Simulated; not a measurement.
# Sn2Zr6, a composed functional: a self-consistent calculation at fixed positions

Program: an electronic-structure code (development build), plane waves with its own PAW datasets. The cell is a known structure type with other elements put in, at an estimated volume, with no exact symmetry. It was generated, and needn't be a real material.

## Input

Lengths are in Å, energies in eV and positions fractional. Keys for the starting density, mixing and convergence are left out.

```yaml
crystal:
  lattice:
    - [5.54277369, 0.13370289, -0.0489652]
    - [0.13370289, 5.71388596, -0.12860819]
    - [-0.0489652, -0.12860819, 5.45068706]
  atoms:
    - { symbol: Sn, position: [0.001836, 0.00385, 0.996059] }
    - { symbol: Sn, position: [0.49496, 0.483565, 0.518967] }
    - { symbol: Zr, position: [0.250207, 0.997963, 0.507375] }
    - { symbol: Zr, position: [0.487598, 0.73818, 0.980079] }
    - { symbol: Zr, position: [0.739842, 0.007634, 0.502636] }
    - { symbol: Zr, position: [0.500614, 0.256882, 0.004375] }
    - { symbol: Zr, position: [0.011874, 0.504428, 0.746399] }
    - { symbol: Zr, position: [0.973636, 0.481904, 0.23748] }
kpoints:
  mp_grid: { grid: [3, 3, 4], shift: [0.0, 0.0, 0.0] }
magnetization:
  spin_polarized: false
scf:
  occupations: { method: tetrahedron }
  lower_state_search: "off"
hamiltonian:
  pseudopotentials: { kind: paw }
  xc: { exchange: { b88: 0.85, rpbe: 0.15 }, correlation: vwn5 }
basis:
  ecutwfc: 420
```

## Result

- Free energy: -37652.8872 eV per cell, -4706.6109 eV per atom (its zero depends on the PAW datasets)
- Valence electrons: 100
- k-points at the start of the run: 19
- Spin: not polarised

Electrons near each atom are the smooth valence density's integral over a sphere (radii in Å: Sn 1.40, Zr 1.40). The spheres may overlap, only waves up to 11 Å⁻¹ are summed, and the values aren't ionic charges.

| Atom | Electrons |
|---|---|
| Sn 1 | 12.55 |
| Sn 2 | 12.59 |
| Zr 3 | 10.22 |
| Zr 4 | 10.20 |
| Zr 5 | 10.22 |
| Zr 6 | 10.22 |
| Zr 7 | 10.27 |
| Zr 8 | 10.24 |

Long-wave Fourier components of the smooth valence density, as its integral over the cell times exp(-iG·r), in electrons:

| h k l | d, Å | Re | Im |
|---|---|---|---|
| 0 1 0 | 5.705 | -1.02 | -2.73 |
| 1 0 0 | 5.538 | -0.74 | -0.37 |
| 0 0 1 | 5.446 | 0.55 | 3.26 |
| 1 1 0 | 4.070 | 6.24 | -0.30 |
| 0 1 -1 | 4.032 | 5.15 | 1.53 |
| 1 0 -1 | 3.915 | 3.09 | 1.35 |
| 1 -1 0 | 3.883 | 3.66 | -0.67 |
| 0 1 1 | 3.853 | 0.77 | 0.33 |
| 1 0 1 | 3.852 | 7.56 | -1.85 |
| 1 1 -1 | 3.332 | 2.60 | -2.71 |
| 1 1 1 | 3.193 | -0.31 | -0.40 |
| 1 -1 1 | 3.192 | -0.60 | 1.87 |
| 1 -1 -1 | 3.133 | 2.07 | -0.51 |
| 0 2 0 | 2.852 | 27.0 | 1.45 |

This state isn't known to be the ground state.
